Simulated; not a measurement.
# TaF3, a composed functional: a self-consistent calculation at fixed positions

Program: an electronic-structure code (development build), plane waves with its own PAW datasets. The cell is strained, with displaced atoms. It was generated, and needn't be a real material.

## Input

Lengths are in Å, energies in eV and positions fractional. Keys for the starting density, mixing and convergence are left out.

```yaml
crystal:
  lattice:
    - [3.964684, -0.057122, 0.050376]
    - [-0.057122, 3.94503, -0.022955]
    - [0.050376, -0.022955, 3.940357]
  atoms:
    - { symbol: Ta, position: [0.006167, 0.988673, 0.981343] }
    - { symbol: F, position: [0.47806, 0.002152, 0.99053] }
    - { symbol: F, position: [0.000622, 0.524632, 0.016727] }
    - { symbol: F, position: [0.99677, 0.99608, 0.508694] }
kpoints:
  mp_grid: { grid: [5, 5, 5], shift: [0.5, 0.0, 0.0] }
magnetization:
  spin_polarized: false
scf:
  occupations: { method: fermi_dirac, width: 0.1265 }
  lower_state_search: "off"
hamiltonian:
  pseudopotentials: { kind: paw }
  xc:
    exchange: { pbe: { weight: 1.0, kappa: 1.073, mu: 0.112 } }
    correlation: { pbe: { weight: 1.0, beta: 0.0683 } }
basis:
  ecutwfc: 420
```

## Result

- Free energy: -12169.5015 eV per cell, -3042.3754 eV per atom (its zero depends on the PAW datasets)
- Energy extrapolated to zero smearing: -12169.4349 eV per cell
- Valence electrons: 34
- k-points at the start of the run: 63
- Spin: not polarised

Electrons near each atom are the smooth valence density's integral over a sphere (radii in Å: Ta 1.40, F 0.96). The spheres may overlap, only waves up to 11 Å⁻¹ are summed, and the values aren't ionic charges.

| Atom | Electrons |
|---|---|
| Ta 1 | 12.33 |
| F 2 | 6.82 |
| F 3 | 6.83 |
| F 4 | 6.83 |

Long-wave Fourier components of the smooth valence density, as its integral over the cell times exp(-iG·r), in electrons:

| h k l | d, Å | Re | Im |
|---|---|---|---|
| 1 0 0 | 3.962 | 14.6 | -1.06 |
| 0 1 0 | 3.944 | 14.6 | 1.60 |
| 0 0 1 | 3.939 | 14.4 | 1.03 |
| 1 -1 0 | 2.836 | 1.02 | -2.31 |
| 1 0 1 | 2.830 | 0.99 | -0.94 |
| 0 1 -1 | 2.803 | 0.90 | -0.82 |
| 0 1 1 | 2.772 | 0.86 | 2.89 |
| 1 0 -1 | 2.759 | 0.71 | -1.22 |
| 1 1 0 | 2.756 | 0.89 | 0.61 |
| 1 -1 1 | 2.331 | -8.90 | -0.88 |
| 1 -1 -1 | 2.274 | -8.91 | -2.83 |
| 1 1 1 | 2.269 | -8.76 | 1.08 |
| 1 1 -1 | 2.248 | -8.88 | -0.88 |
| 2 0 0 | 1.981 | 15.1 | 0.95 |

This state isn't known to be the ground state.
